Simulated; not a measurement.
# Ca2Al2F8O4B, r2SCAN: a self-consistent calculation at fixed positions

Program: an electronic-structure code (development build), plane waves with its own PAW datasets. The cell is a crystal's, with a point defect. It was generated, and needn't be a real material.

## Input

Lengths are in Å, energies in eV and positions fractional. Keys for the starting density, mixing and convergence are left out.

```yaml
crystal:
  lattice:
    - [5.020654, 0.134075, -0.013934]
    - [-2.201521, 6.388528, 0.103062]
    - [-0.664645, -1.577289, 6.912465]
  atoms:
    - { symbol: Ca, position: [0.357158, 0.383142, 0.21891] }
    - { symbol: Ca, position: [0.639494, 0.612971, 0.773307] }
    - { symbol: Al, position: [0.007129, 0.839295, 0.3419] }
    - { symbol: Al, position: [0.00312, 0.171426, 0.660264] }
    - { symbol: F, position: [0.241637, 0.689947, 0.302479] }
    - { symbol: F, position: [0.766953, 0.307717, 0.704223] }
    - { symbol: F, position: [0.200874, 0.032301, 0.210258] }
    - { symbol: F, position: [0.779924, 0.975335, 0.788579] }
    - { symbol: F, position: [0.737307, 0.683649, 0.119255] }
    - { symbol: F, position: [0.264403, 0.328177, 0.886205] }
    - { symbol: F, position: [0.244333, 0.375778, 0.538942] }
    - { symbol: F, position: [0.771371, 0.629705, 0.459283] }
    - { symbol: O, position: [0.791795, 0.256198, 0.150781] }
    - { symbol: O, position: [0.214964, 0.755401, 0.855983] }
    - { symbol: O, position: [0.229654, 0.996822, 0.59333] }
    - { symbol: O, position: [0.779765, 0.998148, 0.415602] }
    - { symbol: B, position: [0.501066, 0.079127, 0.832541] }
kpoints:
  mp_grid: { grid: [4, 3, 3], shift: [0.0, 0.0, 0.0] }
magnetization:
  spin_polarized: false
scf:
  occupations: { method: fermi_dirac }
  lower_state_search: "off"
hamiltonian:
  pseudopotentials: { kind: paw }
  xc: r2scan
basis:
  ecutwfc: 500
```

## Result

- Free energy: -13639.8200 eV per cell, -802.3424 eV per atom (its zero depends on the PAW datasets)
- Energy extrapolated to zero smearing: -13639.6538 eV per cell
- Valence electrons: 109
- k-points at the start of the run: 19
- Spin: not polarised

Electrons near each atom are the smooth valence density's integral over a sphere (radii in Å: Ca 1.40, Al 1.40, F 0.96, O 0.95, B 1.15). The spheres may overlap, only waves up to 11 Å⁻¹ are summed, and the values aren't ionic charges.

| Atom | Electrons |
|---|---|
| Ca 1 | 8.38 |
| Ca 2 | 8.35 |
| Al 3 | 3.91 |
| Al 4 | 3.90 |
| F 5 | 6.78 |
| F 6 | 6.79 |
| F 7 | 6.76 |
| F 8 | 6.75 |
| F 9 | 6.76 |
| F 10 | 6.75 |
| F 11 | 6.76 |
| F 12 | 6.75 |
| O 13 | 5.22 |
| O 14 | 5.26 |
| O 15 | 5.60 |
| O 16 | 5.53 |
| B 17 | 1.90 |

Long-wave Fourier components of the smooth valence density, as its integral over the cell times exp(-iG·r), in electrons:

| h k l | d, Å | Re | Im |
|---|---|---|---|
| 0 0 1 | 6.933 | -4.90 | 1.70 |
| 0 1 0 | 6.309 | -4.19 | -0.87 |
| 0 1 -1 | 5.231 | -5.73 | -2.68 |
| 1 0 0 | 4.728 | -0.17 | -0.39 |
| 1 -1 0 | 4.556 | 18.6 | -0.22 |
| 0 1 1 | 4.252 | 1.81 | 0.44 |
| 1 0 -1 | 4.236 | 4.62 | 2.05 |
| 1 -1 -1 | 3.819 | 3.41 | 2.24 |
| 1 -1 1 | 3.796 | -4.32 | -2.47 |
| 1 0 1 | 3.643 | -12.7 | -2.34 |
| 0 0 2 | 3.467 | -19.5 | 0.61 |
| 0 1 -2 | 3.341 | 10.8 | 0.19 |
| 1 1 0 | 3.305 | 1.93 | 0.65 |
| 1 1 -1 | 3.277 | -1.60 | 0.42 |

This state isn't known to be the ground state.
